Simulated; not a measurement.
# CrRbGe2S7, a composed functional +U: a self-consistent calculation at fixed positions

Program: an electronic-structure code (development build), plane waves with its own PAW datasets. The cell is a known structure type with other elements put in, then strained and with its atoms displaced. It was generated, and needn't be a real material.

## Input

Lengths are in Å, energies in eV and positions fractional. Keys for the starting density, mixing and convergence are left out.

```yaml
crystal:
  lattice:
    - [4.321269, 4.935939, 0.077662]
    - [4.224686, -4.85014, -0.035839]
    - [0.847993, -0.06512, -6.348554]
  atoms:
    - { symbol: Cr, position: [0.499743, 0.503715, 0.998897] }
    - { symbol: Rb, position: [0.098306, 0.903881, 0.500666] }
    - { symbol: Ge, position: [0.053252, 0.354121, 0.91917] }
    - { symbol: Ge, position: [0.649178, 0.953867, 0.080808] }
    - { symbol: S, position: [0.819998, 0.471554, 0.778526] }
    - { symbol: S, position: [0.526672, 0.176288, 0.234885] }
    - { symbol: S, position: [0.509349, 0.852423, 0.823219] }
    - { symbol: S, position: [0.145531, 0.482761, 0.181747] }
    - { symbol: S, position: [0.311471, 0.363696, 0.715465] }
    - { symbol: S, position: [0.634368, 0.686251, 0.280629] }
    - { symbol: S, position: [0.980594, 0.025495, 0.005666] }
kpoints:
  mp_grid: { grid: [3, 3, 3], shift: [0.5, 0.0, 0.5] }
magnetization:
  spin_polarized: false
scf:
  occupations: { method: fermi_dirac }
  lower_state_search: "off"
hamiltonian:
  pseudopotentials: { kind: paw }
  xc:
    exchange: { pbe: { weight: 1.0, kappa: 0.842, mu: 0.1462 } }
    correlation: lyp
  hubbard:
    projectors: all-electron-ortho-atomic
    sites: [{ species: Cr, l: d, u_eff: 1.88 }]
basis:
  ecutwfc: 420
```

## Result

- Free energy: -21315.2361 eV per cell, -1937.7487 eV per atom (its zero depends on the PAW datasets)
- Energy extrapolated to zero smearing: -21315.1321 eV per cell
- Valence electrons: 93
- k-points at the start of the run: 14
- Spin: not polarised

Electrons near each atom are the smooth valence density's integral over a sphere (radii in Å: Cr 1.40, Rb 1.40, Ge 1.40, S 1.32). The spheres may overlap, only waves up to 11 Å⁻¹ are summed, and the values aren't ionic charges.

| Atom | Electrons |
|---|---|
| Cr 1 | 13.26 |
| Rb 2 | 7.44 |
| Ge 3 | 14.26 |
| Ge 4 | 14.17 |
| S 5 | 5.49 |
| S 6 | 5.46 |
| S 7 | 5.44 |
| S 8 | 5.44 |
| S 9 | 5.43 |
| S 10 | 5.48 |
| S 11 | 5.57 |

Eigenvalues of the Hubbard occupation matrices (for one spin):

- Cr 1 3d: 0.37 0.40 0.49 0.51 0.66

Long-wave Fourier components of the smooth valence density, as its integral over the cell times exp(-iG·r), in electrons:

| h k l | d, Å | Re | Im |
|---|---|---|---|
| 1 0 0 | 6.479 | -7.17 | 3.20 |
| 0 0 1 | 6.351 | 35.9 | -0.23 |
| 0 1 0 | 6.335 | -7.10 | -3.86 |
| 1 -1 0 | 4.891 | 8.83 | 20.8 |
| 0 1 1 | 4.756 | -2.63 | -18.4 |
| 1 0 1 | 4.735 | -1.72 | 18.1 |
| 1 0 -1 | 4.359 | -15.3 | -0.94 |
| 0 1 -1 | 4.256 | -15.0 | 1.79 |
| 1 1 0 | 4.237 | -8.55 | -0.14 |
| 1 -1 -1 | 3.919 | 2.42 | 25.8 |
| 1 -1 1 | 3.833 | 2.65 | 25.6 |
| 1 1 1 | 3.753 | 3.13 | -0.28 |
| 1 1 -1 | 3.333 | -17.8 | -0.21 |
| 2 0 0 | 3.239 | 19.5 | -22.0 |

This state isn't known to be the ground state.
